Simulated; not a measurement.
# Ga2O8Co4, a composed functional: a self-consistent calculation at fixed positions

Program: an electronic-structure code (development build), plane waves with its own PAW datasets. The cell is a known structure type with other elements put in, at an estimated volume. It was generated, and needn't be a real material.

## Input

Lengths are in Å, energies in eV and positions fractional. Keys for the starting density, mixing and convergence are left out.

```yaml
crystal:
  lattice:
    - [0.0, 4.2162227, 4.2162227]
    - [4.2162227, 0.0, 4.2162227]
    - [4.2162227, 4.2162227, 0.0]
  atoms:
    - { symbol: Ga, position: [0.0, 0.0, 0.0] }
    - { symbol: Ga, position: [0.25, 0.25, 0.25] }
    - { symbol: O, position: [0.375, 0.375, 0.375] }
    - { symbol: O, position: [0.375, 0.875, 0.875] }
    - { symbol: O, position: [0.375, 0.375, 0.875] }
    - { symbol: O, position: [0.875, 0.375, 0.875] }
    - { symbol: O, position: [0.875, 0.375, 0.375] }
    - { symbol: O, position: [0.875, 0.875, 0.875] }
    - { symbol: O, position: [0.375, 0.875, 0.375] }
    - { symbol: O, position: [0.875, 0.875, 0.375] }
    - { symbol: Co, position: [0.625, 0.625, 0.625] }
    - { symbol: Co, position: [0.125, 0.625, 0.625] }
    - { symbol: Co, position: [0.625, 0.625, 0.125] }
    - { symbol: Co, position: [0.625, 0.125, 0.625] }
kpoints:
  mp_grid: { grid: [4, 4, 4], shift: [0.0, 0.0, 0.0] }
magnetization:
  spin_polarized: false
scf:
  occupations: { method: fermi_dirac, width: 0.0387 }
  lower_state_search: "off"
hamiltonian:
  pseudopotentials: { kind: paw }
  xc: { exchange: rpw86, correlation: pbe }
basis:
  ecutwfc: 420
```

## Result

- Free energy: -32817.1608 eV per cell, -2344.0829 eV per atom (its zero depends on the PAW datasets)
- Energy extrapolated to zero smearing: -32817.1301 eV per cell
- Valence electrons: 142
- k-points at the start of the run: 8
- Spin: not polarised

Electrons near each atom are the smooth valence density's integral over a sphere (radii in Å: Ga 1.40, O 0.95, Co 1.39). The spheres may overlap, only waves up to 11 Å⁻¹ are summed, and the values aren't ionic charges.

| Atom | Electrons |
|---|---|
| Ga 1 | 13.41 |
| Ga 2 | 13.41 |
| O 3 | 5.65 |
| O 4 | 5.65 |
| O 5 | 5.65 |
| O 6 | 5.65 |
| O 7 | 5.65 |
| O 8 | 5.65 |
| O 9 | 5.65 |
| O 10 | 5.65 |
| Co 11 | 16.49 |
| Co 12 | 16.49 |
| Co 13 | 16.49 |
| Co 14 | 16.49 |

Long-wave Fourier components of the smooth valence density, as its integral over the cell times exp(-iG·r), in electrons:

| h k l | d, Å | Re | Im |
|---|---|---|---|
| 0 0 1 | 4.869 | -10.1 | 10.1 |
| 0 1 0 | 4.869 | -10.1 | 10.1 |
| 1 0 0 | 4.869 | -10.1 | 10.1 |
| 1 1 1 | 4.869 | -10.1 | -10.1 |
| 0 1 -1 | 2.981 | 17.8 | 0.00 |
| 1 0 -1 | 2.981 | 17.8 | 0.00 |
| 1 1 2 | 2.981 | 17.8 | 0.00 |
| 1 2 1 | 2.981 | 17.8 | 0.00 |
| 1 -1 0 | 2.981 | 17.8 | 0.00 |
| 2 1 1 | 2.981 | 17.8 | 0.00 |
| 0 1 2 | 2.542 | 24.4 | 24.4 |
| 0 2 1 | 2.542 | 24.4 | 24.4 |
| 1 0 2 | 2.542 | 24.4 | 24.4 |
| 1 2 2 | 2.542 | 24.4 | -24.4 |

This state isn't known to be the ground state.
